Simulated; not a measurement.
# LiB2Al2, a composed functional: a self-consistent calculation at fixed positions

Program: an electronic-structure code (development build), plane waves with its own PAW datasets. The cell is a known structure type with other elements put in, at an estimated volume. It was generated, and needn't be a real material.

## Input

Lengths are in Å, energies in eV and positions fractional. Keys for the starting density, mixing and convergence are left out.

```yaml
crystal:
  lattice:
    - [1.729664, 2.995864, 0.0]
    - [-1.729664, 2.995864, 0.0]
    - [0.0, 0.0, 6.006041]
  atoms:
    - { symbol: Li, position: [0.0, 0.0, 0.0] }
    - { symbol: B, position: [0.33333, 0.33334, 0.2617] }
    - { symbol: B, position: [0.66667, 0.66666, 0.7383] }
    - { symbol: Al, position: [0.33333, 0.33334, 0.6298] }
    - { symbol: Al, position: [0.66667, 0.66666, 0.3702] }
kpoints:
  mp_grid: { grid: [4, 4, 2], shift: [0, 0, 0] }
magnetization:
  spin_polarized: false
scf:
  occupations: { method: fermi_dirac }
hamiltonian:
  pseudopotentials: { kind: paw }
  xc:
    exchange: pbe
    correlation: pbe
    exx: { coeff: 0.451, omega: 0.233 }
basis:
  ecutwfc: 420
```

## Result

The hybrid ran on the mesh above. Its free energy and density were then corrected to a 6×6×3 mesh, by adding the change that a PBE run showed between the two meshes.

- Free energy: -1590.1278 eV per cell, -318.0256 eV per atom (its zero depends on the PAW datasets)
- Valence electrons: 15
- k-points at the start of the run: 8
- Spin: not polarised

Electrons near each atom are the smooth valence density's integral over a sphere (radii in Å: Li 1.40, B 1.15, Al 1.40). The spheres may overlap, only waves up to 11 Å⁻¹ are summed, and the values aren't ionic charges.

| Atom | Electrons |
|---|---|
| Li 1 | 2.79 |
| B 2 | 2.80 |
| B 3 | 2.80 |
| Al 4 | 2.80 |
| Al 5 | 2.80 |

Long-wave Fourier components of the smooth valence density, as its integral over the cell times exp(-iG·r), in electrons:

| h k l | d, Å | Re | Im |
|---|---|---|---|
| 0 0 1 | 6.006 | -0.58 | 0.00 |
| 0 0 2 | 3.003 | -1.02 | 0.00 |
| 0 1 0 | 2.996 | -0.04 | 0.00 |
| 1 0 0 | 2.996 | -0.04 | 0.00 |
| 1 1 0 | 2.996 | -0.04 | 0.00 |
| 0 1 1 | 2.681 | 0.47 | 0.00 |
| 0 1 -1 | 2.681 | 3.69 | 0.00 |
| 1 0 1 | 2.681 | 0.47 | 0.00 |
| 1 0 -1 | 2.681 | 3.69 | 0.00 |
| 1 1 1 | 2.681 | 3.69 | 0.00 |
| 1 1 -1 | 2.681 | 0.47 | 0.00 |
| 0 1 2 | 2.121 | 2.42 | 0.00 |
| 0 1 -2 | 2.121 | 1.65 | 0.00 |
| 1 0 2 | 2.121 | 2.42 | 0.00 |

This state isn't known to be the ground state.
